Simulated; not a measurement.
# Na2Ta2Sn2O10, PBE: a self-consistent calculation at fixed positions

Program: an electronic-structure code (development build), plane waves with its own PAW datasets. The cell is a known structure type with other elements put in, at an estimated volume. It was generated, and needn't be a real material.

## Input

Lengths are in Å, energies in eV and positions fractional. Keys for the starting density, mixing and convergence are left out.

```yaml
crystal:
  lattice:
    - [3.55333, 4.631149, 0.0]
    - [3.55333, -4.631149, 0.0]
    - [3.233261, 0.0, -6.978856]
  atoms:
    - { symbol: Na, position: [0.32594, 0.67406, 0.25] }
    - { symbol: Na, position: [0.67406, 0.32594, 0.75] }
    - { symbol: Ta, position: [0.0, 0.0, 0.0] }
    - { symbol: Ta, position: [0.0, 0.0, 0.5] }
    - { symbol: Sn, position: [0.31758, 0.68242, 0.75] }
    - { symbol: Sn, position: [0.68242, 0.31758, 0.25] }
    - { symbol: O, position: [0.06634, 0.93366, 0.25] }
    - { symbol: O, position: [0.93366, 0.06634, 0.75] }
    - { symbol: O, position: [0.63408, 0.75742, 0.58882] }
    - { symbol: O, position: [0.24258, 0.36592, 0.91118] }
    - { symbol: O, position: [0.36592, 0.24258, 0.41118] }
    - { symbol: O, position: [0.75742, 0.63408, 0.08882] }
    - { symbol: O, position: [0.30306, 0.89238, 0.88763] }
    - { symbol: O, position: [0.10762, 0.69694, 0.61237] }
    - { symbol: O, position: [0.69694, 0.10762, 0.11237] }
    - { symbol: O, position: [0.89238, 0.30306, 0.38763] }
kpoints:
  mp_grid: { grid: [4, 4, 3], shift: [0.5, 0.5, 0.5] }
magnetization:
  spin_polarized: false
scf:
  occupations: { method: gaussian, width: 0.241 }
  lower_state_search: "off"
hamiltonian:
  pseudopotentials: { kind: paw }
  xc: pbe
basis:
  ecutwfc: 420
```

## Result

- Free energy: -40566.6885 eV per cell, -2535.4180 eV per atom (its zero depends on the PAW datasets)
- Energy extrapolated to zero smearing: -40566.6885 eV per cell
- Valence electrons: 132
- k-points at the start of the run: 16
- Spin: not polarised

Electrons near each atom are the smooth valence density's integral over a sphere (radii in Å: Na 1.40, Ta 1.40, Sn 1.40, O 0.95). The spheres may overlap, only waves up to 11 Å⁻¹ are summed, and the values aren't ionic charges.

| Atom | Electrons |
|---|---|
| Na 1 | 8.23 |
| Na 2 | 8.23 |
| Ta 3 | 11.37 |
| Ta 4 | 11.37 |
| Sn 5 | 13.96 |
| Sn 6 | 13.96 |
| O 7 | 5.73 |
| O 8 | 5.73 |
| O 9 | 5.82 |
| O 10 | 5.82 |
| O 11 | 5.82 |
| O 12 | 5.82 |
| O 13 | 5.81 |
| O 14 | 5.81 |
| O 15 | 5.81 |
| O 16 | 5.81 |

Long-wave Fourier components of the smooth valence density, as its integral over the cell times exp(-iG·r), in electrons:

| h k l | d, Å | Re | Im |
|---|---|---|---|
| 0 1 0 | 5.292 | 11.6 | 0.00 |
| 1 0 0 | 5.292 | 11.6 | 0.00 |
| 0 1 1 | 5.160 | -11.8 | 0.00 |
| 1 0 1 | 5.160 | 11.8 | 0.00 |
| 1 -1 0 | 4.631 | -0.09 | 0.00 |
| 1 -1 1 | 3.859 | -10.6 | 0.00 |
| 1 -1 -1 | 3.859 | 10.6 | 0.00 |
| 0 1 -1 | 3.653 | 14.2 | 0.00 |
| 1 0 -1 | 3.653 | -14.2 | 0.00 |
| 0 1 2 | 3.525 | 36.4 | 0.00 |
| 1 0 2 | 3.525 | 36.4 | 0.00 |
| 0 0 2 | 3.489 | -15.4 | 0.00 |
| 1 1 0 | 3.224 | 45.4 | 0.00 |
| 1 1 2 | 3.107 | -24.8 | 0.00 |

This state isn't known to be the ground state.
